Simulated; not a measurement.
# ErSe, B3LYP5: a self-consistent calculation at fixed positions

Program: an electronic-structure code (development build), plane waves with its own PAW datasets. The cell is a known structure type with other elements put in, at an estimated volume. It was generated, and needn't be a real material.

## Input

Lengths are in Å, energies in eV and positions fractional. Keys for the starting density, mixing and convergence are left out.

```yaml
crystal:
  lattice:
    - [0.0, 2.826216, 2.826216]
    - [2.826216, 0.0, 2.826216]
    - [2.826216, 2.826216, 0.0]
  atoms:
    - { symbol: Er, position: [0.0, 0.0, 0.0], spin: 3.0 }
    - { symbol: Se, position: [0.5, 0.5, 0.5] }
kpoints:
  mp_grid: { grid: [3, 3, 3], shift: [0, 0, 0] }
magnetization:
  spin_polarized: true
scf:
  occupations: { method: fermi_dirac }
hamiltonian:
  pseudopotentials: { kind: paw }
  xc: b3lyp5
basis:
  ecutwfc: 420
```

## Result

The hybrid ran on the mesh above. Its free energy and density were then corrected to a 6×6×6 mesh, by adding the change that a BLYP run showed between the two meshes.

- Free energy: -17570.9724 eV per cell, -8785.4862 eV per atom (its zero depends on the PAW datasets)
- Valence electrons: 38
- Spin: collinear
- Total spin moment of the cell: about 2.3 μB

Electrons near each atom are the smooth valence density's integral over a sphere (radii in Å: Er 1.40, Se 1.40). The spheres may overlap, only waves up to 11 Å⁻¹ are summed, and the values aren't ionic charges. The spin moments are the program's own, from other spheres that don't overlap.

| Atom | Electrons | Spin moment, μB |
|---|---|---|
| Er 1 | 20.06 | 2.49 |
| Se 2 | 15.30 | -0.01 |

Long-wave Fourier components of the smooth valence density, as its integral over the cell times exp(-iG·r), in electrons:

| h k l | d, Å | Re | Im |
|---|---|---|---|
| 0 0 1 | 3.263 | 3.74 | 0.00 |
| 0 1 0 | 3.263 | 3.74 | 0.00 |
| 1 0 0 | 3.263 | 3.75 | 0.00 |
| 1 1 1 | 3.263 | 3.75 | 0.00 |
| 0 1 1 | 2.826 | 24.6 | 0.00 |
| 1 0 1 | 2.826 | 24.5 | 0.00 |
| 1 1 0 | 2.826 | 24.5 | 0.00 |
| 0 1 -1 | 1.998 | 18.0 | 0.00 |
| 1 0 -1 | 1.998 | 18.0 | 0.00 |
| 1 1 2 | 1.998 | 18.0 | 0.00 |
| 1 -1 0 | 1.998 | 18.0 | 0.00 |
| 1 2 1 | 1.998 | 18.0 | 0.00 |
| 2 1 1 | 1.998 | 18.0 | 0.00 |
| 0 1 2 | 1.704 | 1.86 | 0.00 |

This state isn't known to be the ground state. A hybrid can settle in a wrong state on a partly filled d or f shell, so these values are doubtful.
